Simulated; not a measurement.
# Pb2I4, PBE: a self-consistent calculation at fixed positions

Program: an electronic-structure code (development build), plane waves with its own PAW datasets. The cell is strained, with displaced atoms. It was generated, and needn't be a real material.

## Input

Lengths are in Å, energies in eV and positions fractional. Keys for the starting density, mixing and convergence are left out.

```yaml
crystal:
  lattice:
    - [4.574434, -0.04132, 0.010364]
    - [-2.323002, 3.962412, -0.015754]
    - [0.031745, -0.037391, 13.930027]
  atoms:
    - { symbol: Pb, position: [0.278963, 0.60222, 0.009967] }
    - { symbol: Pb, position: [0.731915, 0.390239, 0.505259] }
    - { symbol: I, position: [0.407996, 0.716881, 0.380544] }
    - { symbol: I, position: [0.674509, 0.392699, 0.88] }
    - { symbol: I, position: [0.073718, 0.042765, 0.644421] }
    - { symbol: I, position: [0.991059, 0.001448, 0.130679] }
kpoints:
  mp_grid: { grid: [5, 5, 2], shift: [0.5, 0.0, 0.0] }
magnetization:
  spin_polarized: false
scf:
  occupations: { method: fermi_dirac }
  lower_state_search: "off"
hamiltonian:
  pseudopotentials: { kind: paw }
  xc: pbe
basis:
  ecutwfc: 420
```

## Result

- Free energy: -53868.0466 eV per cell, -8978.0078 eV per atom (its zero depends on the PAW datasets)
- Energy extrapolated to zero smearing: -53868.0466 eV per cell
- Valence electrons: 96
- k-points at the start of the run: 26
- Spin: not polarised

Electrons near each atom are the smooth valence density's integral over a sphere (radii in Å: Pb 1.40, I 1.40). The spheres may overlap, only waves up to 11 Å⁻¹ are summed, and the values aren't ionic charges.

| Atom | Electrons |
|---|---|
| Pb 1 | 11.92 |
| Pb 2 | 11.84 |
| I 3 | 15.11 |
| I 4 | 15.11 |
| I 5 | 15.08 |
| I 6 | 15.13 |

Long-wave Fourier components of the smooth valence density, as its integral over the cell times exp(-iG·r), in electrons:

| h k l | d, Å | Re | Im |
|---|---|---|---|
| 0 0 1 | 13.930 | 1.03 | 0.59 |
| 0 0 2 | 6.965 | 21.2 | -1.90 |
| 0 0 3 | 4.643 | 1.60 | -3.90 |
| 1 -1 0 | 3.987 | 8.28 | -1.64 |
| 0 1 0 | 3.941 | -2.59 | 0.67 |
| 1 0 0 | 3.925 | 4.60 | -0.50 |
| 1 -1 1 | 3.840 | 22.3 | 2.83 |
| 1 -1 -1 | 3.827 | -15.7 | -1.05 |
| 0 1 -1 | 3.798 | -20.3 | 3.22 |
| 0 1 1 | 3.787 | 11.9 | -5.14 |
| 1 0 1 | 3.779 | -3.65 | 1.34 |
| 1 0 -1 | 3.777 | 12.2 | -4.38 |
| 0 0 4 | 3.482 | -27.1 | 6.71 |
| 1 -1 2 | 3.470 | -12.6 | -26.7 |

This state isn't known to be the ground state.
